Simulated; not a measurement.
# In4Ni2S8Se, r2SCAN: a self-consistent calculation at fixed positions

Program: an electronic-structure code (development build), plane waves with its own PAW datasets. The cell is a crystal's, with a point defect. It was generated, and needn't be a real material.

## Input

Lengths are in Å, energies in eV and positions fractional. Keys for the starting density, mixing and convergence are left out.

```yaml
crystal:
  lattice:
    - [-0.036423, 5.594587, 5.638247]
    - [5.703724, 0.001699, 5.600125]
    - [5.504353, 5.357093, 0.201071]
  atoms:
    - { symbol: In, position: [0.586726, 0.635402, 0.629157] }
    - { symbol: In, position: [0.116391, 0.615279, 0.63428] }
    - { symbol: In, position: [0.628991, 0.622771, 0.124467] }
    - { symbol: In, position: [0.62617, 0.119126, 0.640804] }
    - { symbol: Ni, position: [0.981321, 0.006034, 0.997544] }
    - { symbol: Ni, position: [0.248418, 0.246472, 0.247022] }
    - { symbol: S, position: [0.384685, 0.384843, 0.387578] }
    - { symbol: S, position: [0.41367, 0.861364, 0.860849] }
    - { symbol: S, position: [0.380191, 0.383741, 0.870678] }
    - { symbol: S, position: [0.852973, 0.398454, 0.88764] }
    - { symbol: S, position: [0.854516, 0.379162, 0.355648] }
    - { symbol: S, position: [0.863267, 0.842869, 0.880165] }
    - { symbol: S, position: [0.369999, 0.840354, 0.388497] }
    - { symbol: S, position: [0.858658, 0.873089, 0.401545] }
    - { symbol: Se, position: [0.84391, 0.222403, 0.203084] }
kpoints:
  mp_grid: { grid: [3, 3, 3], shift: [0.0, 0.5, 0.5] }
magnetization:
  spin_polarized: false
scf:
  occupations: { method: cold, width: 0.0123 }
  lower_state_search: "off"
hamiltonian:
  pseudopotentials: { kind: paw }
  xc: r2scan
basis:
  ecutwfc: 500
```

## Result

- Free energy: -46863.4129 eV per cell, -3124.2275 eV per atom (its zero depends on the PAW datasets)
- Energy extrapolated to zero smearing: -46863.4128 eV per cell
- Valence electrons: 152
- k-points at the start of the run: 14
- Spin: not polarised

Electrons near each atom are the smooth valence density's integral over a sphere (radii in Å: In 1.40, Ni 1.38, S 1.32, Se 1.40). The spheres may overlap, only waves up to 11 Å⁻¹ are summed, and the values aren't ionic charges.

| Atom | Electrons |
|---|---|
| In 1 | 11.37 |
| In 2 | 11.31 |
| In 3 | 11.53 |
| In 4 | 11.35 |
| Ni 5 | 17.19 |
| Ni 6 | 17.12 |
| S 7 | 5.26 |
| S 8 | 5.29 |
| S 9 | 5.32 |
| S 10 | 5.64 |
| S 11 | 5.50 |
| S 12 | 5.34 |
| S 13 | 5.31 |
| S 14 | 5.36 |
| Se 15 | 15.73 |

Long-wave Fourier components of the smooth valence density, as its integral over the cell times exp(-iG·r), in electrons:

| h k l | d, Å | Re | Im |
|---|---|---|---|
| 1 0 0 | 6.514 | 5.17 | 14.1 |
| 1 1 1 | 6.456 | -6.43 | -14.2 |
| 0 1 0 | 6.448 | 1.16 | -12.7 |
| 0 0 1 | 6.148 | 6.39 | -12.3 |
| 0 1 1 | 5.616 | -15.6 | -7.26 |
| 1 1 0 | 5.513 | 12.9 | -4.63 |
| 1 0 1 | 5.467 | 15.1 | -1.88 |
| 1 -1 0 | 4.006 | 21.1 | 14.0 |
| 1 2 1 | 3.996 | 18.4 | 0.99 |
| 2 1 1 | 3.971 | 40.6 | -9.09 |
| 1 0 -1 | 3.875 | 22.1 | 15.5 |
| 1 1 2 | 3.835 | 17.6 | 0.13 |
| 0 1 -1 | 3.799 | 42.1 | -3.67 |
| 0 2 1 | 3.429 | 18.9 | 33.1 |

This state isn't known to be the ground state.
